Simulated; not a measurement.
# N2CH6, B3LYP5: a self-consistent calculation at fixed positions

Program: an electronic-structure code (development build), plane waves with its own PAW datasets. The system is an isolated atom, molecule or cluster in a periodic box.

## Input

Lengths are in Å, energies in eV and positions fractional. Keys for the starting density, mixing and convergence are left out.

```yaml
crystal:
  lattice:
    - [11.240233, 0.0, 0.0]
    - [0.0, 11.748242, 0.0]
    - [0.0, 0.0, 11.466975]
  atoms:
    - { symbol: "N", position: [0.419537074, 0.541635301, 0.431861882] }
    - { symbol: "N", position: [0.522449643, 0.532552737, 0.464716304] }
    - { symbol: C, position: [0.542354142, 0.449300189, 0.55606131] }
    - { symbol: H, position: [0.384240196, 0.496930669, 0.384630954] }
    - { symbol: H, position: [0.429346384, 0.632374838, 0.37664241] }
    - { symbol: H, position: [0.565336767, 0.496487714, 0.387584792] }
    - { symbol: H, position: [0.477171824, 0.460917988, 0.62335759] }
    - { symbol: H, position: [0.496845255, 0.367625162, 0.512389172] }
    - { symbol: H, position: [0.615759804, 0.422758899, 0.575966497] }
kpoints:
  mp_grid: { grid: [1, 1, 1], shift: [0, 0, 0] }
magnetization:
  spin_polarized: false
scf:
  occupations: { method: fermi_dirac }
hamiltonian:
  pseudopotentials: { kind: paw }
  xc: b3lyp5
basis:
  ecutwfc: 420
```

## Result

- Free energy: -1112.9935 eV per cell, -123.6659 eV per atom (its zero depends on the PAW datasets)
- Valence electrons: 20
- k-points at the start of the run: 1
- Spin: not polarised

Electrons near each atom are the smooth valence density's integral over a sphere (radii in Å: N 1.02, C 1.06, H 0.66). The spheres may overlap, only waves up to 11 Å⁻¹ are summed, and the values aren't ionic charges.

| Atom | Electrons |
|---|---|
| N 1 | 5.98 |
| N 2 | 5.96 |
| C 3 | 4.84 |
| H 4 | 1.35 |
| H 5 | 0.68 |
| H 6 | 0.88 |
| H 7 | 0.90 |
| H 8 | 0.79 |
| H 9 | 1.14 |

Long-wave Fourier components of the smooth valence density, as its integral over the cell times exp(-iG·r), in electrons:

| h k l | d, Å | Re | Im |
|---|---|---|---|
| 0 1 0 | 11.748 | -18.1 | 0.43 |
| 0 0 1 | 11.467 | -17.6 | -2.37 |
| 1 0 0 | 11.240 | -17.9 | -0.87 |
| 0 1 1 | 8.206 | 17.9 | 1.90 |
| 0 1 -1 | 8.206 | 14.0 | -2.49 |
| 1 1 0 | 8.122 | 17.5 | 0.48 |
| 1 -1 0 | 8.122 | 14.9 | 1.08 |
| 1 0 1 | 8.027 | 14.0 | 2.55 |
| 1 0 -1 | 8.027 | 17.4 | -1.35 |
| 1 1 1 | 6.628 | -15.6 | -2.35 |
| 1 1 -1 | 6.628 | -15.1 | 1.66 |
| 1 -1 1 | 6.628 | -9.93 | -2.34 |
| 1 -1 -1 | 6.628 | -16.4 | 0.87 |
| 0 2 0 | 5.874 | 13.6 | -0.96 |

This state isn't known to be the ground state.
